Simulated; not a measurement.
# KCrF6Cs2, r2SCAN +U: a self-consistent calculation at fixed positions

Program: an electronic-structure code (development build), plane waves with its own PAW datasets. The cell is strained, with displaced atoms. It was generated, and needn't be a real material.

## Input

Lengths are in Å, energies in eV and positions fractional. Keys for the starting density, mixing and convergence are left out.

```yaml
crystal:
  lattice:
    - [-0.163326, 4.485035, 4.43219]
    - [4.199343, -0.047606, 4.31647]
    - [4.344001, 4.513973, -0.192264]
  atoms:
    - { symbol: K, position: [0.479886, 0.499073, 0.514463] }
    - { symbol: Cr, position: [0.999884, 0.002101, 0.008747] }
    - { symbol: F, position: [0.7851, 0.209211, 0.216617] }
    - { symbol: F, position: [0.21133, 0.78852, 0.235599] }
    - { symbol: F, position: [0.214539, 0.799994, 0.78412] }
    - { symbol: F, position: [0.766868, 0.230168, 0.809455] }
    - { symbol: F, position: [0.215243, 0.234927, 0.761914] }
    - { symbol: F, position: [0.768192, 0.775423, 0.237591] }
    - { symbol: Cs, position: [0.259316, 0.232384, 0.240511] }
    - { symbol: Cs, position: [0.78254, 0.719033, 0.753945] }
kpoints:
  mp_grid: { grid: [4, 4, 4], shift: [0.5, 0.0, 0.0] }
magnetization:
  spin_polarized: true
  magnetic_field: -110.15
scf:
  occupations: { method: gaussian, width: 0.0468 }
hamiltonian:
  pseudopotentials: { kind: paw }
  xc: r2scan
  hubbard:
    projectors: all-electron-ortho-atomic
    sites: [{ species: Cr, l: d, u_eff: 2.89 }]
basis:
  ecutwfc: 500
```

## Result

- Free energy: -21167.8260 eV per cell, -2116.7826 eV per atom (its zero depends on the PAW datasets)
- Energy extrapolated to zero smearing: -21167.8260 eV per cell
- Valence electrons: 83
- k-points at the start of the run: 32
- Spin: collinear
- Total spin moment of the cell: about -3.0 μB

Electrons near each atom are the smooth valence density's integral over a sphere (radii in Å: K 1.40, Cr 1.40, F 0.96, Cs 1.40). The spheres may overlap, only waves up to 11 Å⁻¹ are summed, and the values aren't ionic charges. The spin moments are the program's own, from other spheres that don't overlap.

| Atom | Electrons | Spin moment, μB |
|---|---|---|
| K 1 | 7.94 | 0.00 |
| Cr 2 | 14.06 | -2.33 |
| F 3 | 6.79 | -0.02 |
| F 4 | 6.75 | -0.01 |
| F 5 | 6.78 | -0.02 |
| F 6 | 6.75 | 0.00 |
| F 7 | 6.75 | 0.00 |
| F 8 | 6.73 | 0.00 |
| Cs 9 | 6.70 | 0.00 |
| Cs 10 | 6.71 | 0.00 |

Eigenvalues of the Hubbard occupation matrices (spin up; spin down):

- Cr 2 3d: 0.07 0.08 0.09 0.17 0.21; 0.22 0.25 0.97 0.98 0.98

Long-wave Fourier components of the smooth valence density, as its integral over the cell times exp(-iG·r), in electrons:

| h k l | d, Å | Re | Im |
|---|---|---|---|
| 0 0 1 | 5.276 | 11.9 | -0.42 |
| 1 0 0 | 5.233 | 12.9 | -0.71 |
| 0 1 0 | 5.047 | 11.8 | -0.55 |
| 1 1 1 | 4.977 | 12.9 | -1.50 |
| 1 0 1 | 4.523 | 21.1 | 2.38 |
| 1 1 0 | 4.462 | 20.4 | 0.05 |
| 0 1 1 | 4.345 | 21.4 | -5.60 |
| 1 0 -1 | 3.228 | 11.2 | 2.48 |
| 0 1 -1 | 3.204 | 11.3 | 1.02 |
| 2 1 1 | 3.149 | 11.4 | -0.79 |
| 1 -1 0 | 3.142 | 11.7 | -1.73 |
| 1 1 2 | 3.126 | 12.4 | 2.28 |
| 1 2 1 | 3.010 | 11.2 | -0.80 |
| 1 1 -1 | 2.753 | 4.31 | -0.39 |

This state isn't known to be the ground state.
